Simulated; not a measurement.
# H4PtNa, r2SCAN: a self-consistent calculation at fixed positions

Program: an electronic-structure code (development build), plane waves with its own PAW datasets. The cell is a crystal's, with a point defect. It was generated, and needn't be a real material.

## Input

Lengths are in Å, energies in eV and positions fractional. Keys for the starting density, mixing and convergence are left out.

```yaml
crystal:
  lattice:
    - [-2.680765, 2.645468, 3.453482]
    - [2.703749, -2.644943, 3.470887]
    - [2.70079, 2.664967, -3.453074]
  atoms:
    - { symbol: H, position: [0.194591, 0.196638, 0.430295] }
    - { symbol: H, position: [0.209322, 0.763782, 0.982144] }
    - { symbol: H, position: [0.77991, 0.799638, 0.577054] }
    - { symbol: H, position: [0.754074, 0.158591, 0.966488] }
    - { symbol: Pt, position: [0.029469, 0.011188, 0.998461] }
    - { symbol: Na, position: [0.757719, 0.239704, 0.50089] }
kpoints:
  mp_grid: { grid: [4, 4, 5], shift: [0.0, 0.0, 0.5] }
magnetization:
  spin_polarized: false
scf:
  occupations: { method: fermi_dirac, width: 0.0129 }
  lower_state_search: "off"
hamiltonian:
  pseudopotentials: { kind: paw }
  xc: r2scan
total_charge: 1
basis:
  ecutwfc: 500
```

## Result

- Free energy: -14088.0887 eV per cell, -2348.0148 eV per atom (its zero depends on the PAW datasets)
- Energy extrapolated to zero smearing: -14088.0866 eV per cell
- Valence electrons: 30
- k-points at the start of the run: 42
- Spin: not polarised

Electrons near each atom are the smooth valence density's integral over a sphere (radii in Å: H 0.66, Pt 1.40, Na 1.40). The spheres may overlap, only waves up to 11 Å⁻¹ are summed, and the values aren't ionic charges.

| Atom | Electrons |
|---|---|
| H 1 | 0.61 |
| H 2 | 0.63 |
| H 3 | 0.64 |
| H 4 | 0.62 |
| Pt 5 | 17.10 |
| Na 6 | 8.15 |

Long-wave Fourier components of the smooth valence density, as its integral over the cell times exp(-iG·r), in electrons:

| h k l | d, Å | Re | Im |
|---|---|---|---|
| 0 1 0 | 4.274 | 15.2 | -8.13 |
| 1 0 -1 | 4.247 | 13.8 | -9.94 |
| 1 0 0 | 4.214 | 14.4 | 4.99 |
| 0 1 -1 | 4.214 | 13.7 | 6.38 |
| 0 0 1 | 3.802 | 5.73 | 0.44 |
| 1 -1 0 | 3.774 | 5.80 | -0.38 |
| 1 1 -1 | 3.462 | 7.36 | -2.72 |
| 1 -1 -1 | 2.702 | 14.2 | -1.73 |
| 1 -1 1 | 2.655 | 13.8 | -1.82 |
| 1 1 0 | 2.566 | 15.2 | -1.83 |
| 0 2 -1 | 2.557 | 15.4 | -0.72 |
| 1 1 -2 | 2.554 | 15.0 | -2.36 |
| 2 0 -1 | 2.545 | 14.7 | -3.80 |
| 0 1 1 | 2.285 | 7.10 | 5.50 |

This state isn't known to be the ground state.
